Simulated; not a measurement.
# Cs2Co2Cd2Te6, a composed functional: a self-consistent calculation at fixed positions

Program: an electronic-structure code (development build), plane waves with its own PAW datasets. The cell is a known structure type with other elements put in, at an estimated volume. It was generated, and needn't be a real material.

## Input

Lengths are in Å, energies in eV and positions fractional. Keys for the starting density, mixing and convergence are left out.

```yaml
crystal:
  lattice:
    - [4.429741, 0.0, 0.0]
    - [2.214871, -8.112684, 0.0]
    - [0.0, 0.0, -11.592593]
  atoms:
    - { symbol: Cs, position: [0.74648, 0.50704, 0.25] }
    - { symbol: Cs, position: [0.25352, 0.49296, 0.75] }
    - { symbol: Co, position: [0.0, 0.0, 0.5] }
    - { symbol: Co, position: [0.0, 0.0, 0.0] }
    - { symbol: Cd, position: [0.4604, 0.0792, 0.25] }
    - { symbol: Cd, position: [0.5396, 0.9208, 0.75] }
    - { symbol: Te, position: [0.37369, 0.25262, 0.44882] }
    - { symbol: Te, position: [0.62631, 0.74738, 0.94882] }
    - { symbol: Te, position: [0.62631, 0.74738, 0.55118] }
    - { symbol: Te, position: [0.37369, 0.25262, 0.05118] }
    - { symbol: Te, position: [0.0644, 0.8712, 0.25] }
    - { symbol: Te, position: [0.9356, 0.1288, 0.75] }
kpoints:
  mp_grid: { grid: [4, 3, 2], shift: [0.0, 0.5, 0.0] }
magnetization:
  spin_polarized: false
scf:
  occupations: { method: cold, width: 0.2508 }
  lower_state_search: "off"
hamiltonian:
  pseudopotentials: { kind: paw }
  xc:
    exchange: { pbe: { weight: 1.0, kappa: 0.957, mu: 0.2045 } }
    correlation: pbe
basis:
  ecutwfc: 420
```

## Result

- Free energy: -79865.0748 eV per cell, -6655.4229 eV per atom (its zero depends on the PAW datasets)
- Energy extrapolated to zero smearing: -79865.1456 eV per cell
- Valence electrons: 188
- k-points at the start of the run: 14
- Spin: not polarised

Electrons near each atom are the smooth valence density's integral over a sphere (radii in Å: Cs 1.40, Co 1.39, Cd 1.40, Te 1.40). The spheres may overlap, only waves up to 11 Å⁻¹ are summed, and the values aren't ionic charges.

| Atom | Electrons |
|---|---|
| Cs 1 | 6.71 |
| Cs 2 | 6.71 |
| Co 3 | 15.87 |
| Co 4 | 15.87 |
| Cd 5 | 18.84 |
| Cd 6 | 18.84 |
| Te 7 | 14.05 |
| Te 8 | 14.05 |
| Te 9 | 14.05 |
| Te 10 | 14.05 |
| Te 11 | 14.11 |
| Te 12 | 14.11 |

Long-wave Fourier components of the smooth valence density, as its integral over the cell times exp(-iG·r), in electrons:

| h k l | d, Å | Re | Im |
|---|---|---|---|
| 0 1 0 | 8.113 | 69.7 | 0.00 |
| 0 1 1 | 6.647 | -14.2 | 0.00 |
| 0 1 -1 | 6.647 | 14.2 | 0.00 |
| 0 0 2 | 5.796 | -0.74 | 0.00 |
| 0 1 2 | 4.716 | -6.79 | 0.00 |
| 0 1 -2 | 4.716 | -6.79 | 0.00 |
| 1 0 0 | 4.273 | -14.3 | 0.00 |
| 1 1 0 | 4.273 | -14.3 | 0.00 |
| 0 2 0 | 4.056 | 7.05 | 0.00 |
| 1 0 1 | 4.010 | -18.0 | 0.00 |
| 1 0 -1 | 4.010 | 18.0 | 0.00 |
| 1 1 1 | 4.010 | 18.0 | 0.00 |
| 1 1 -1 | 4.010 | -18.0 | 0.00 |
| 0 2 1 | 3.829 | -3.67 | 0.00 |

This state isn't known to be the ground state.
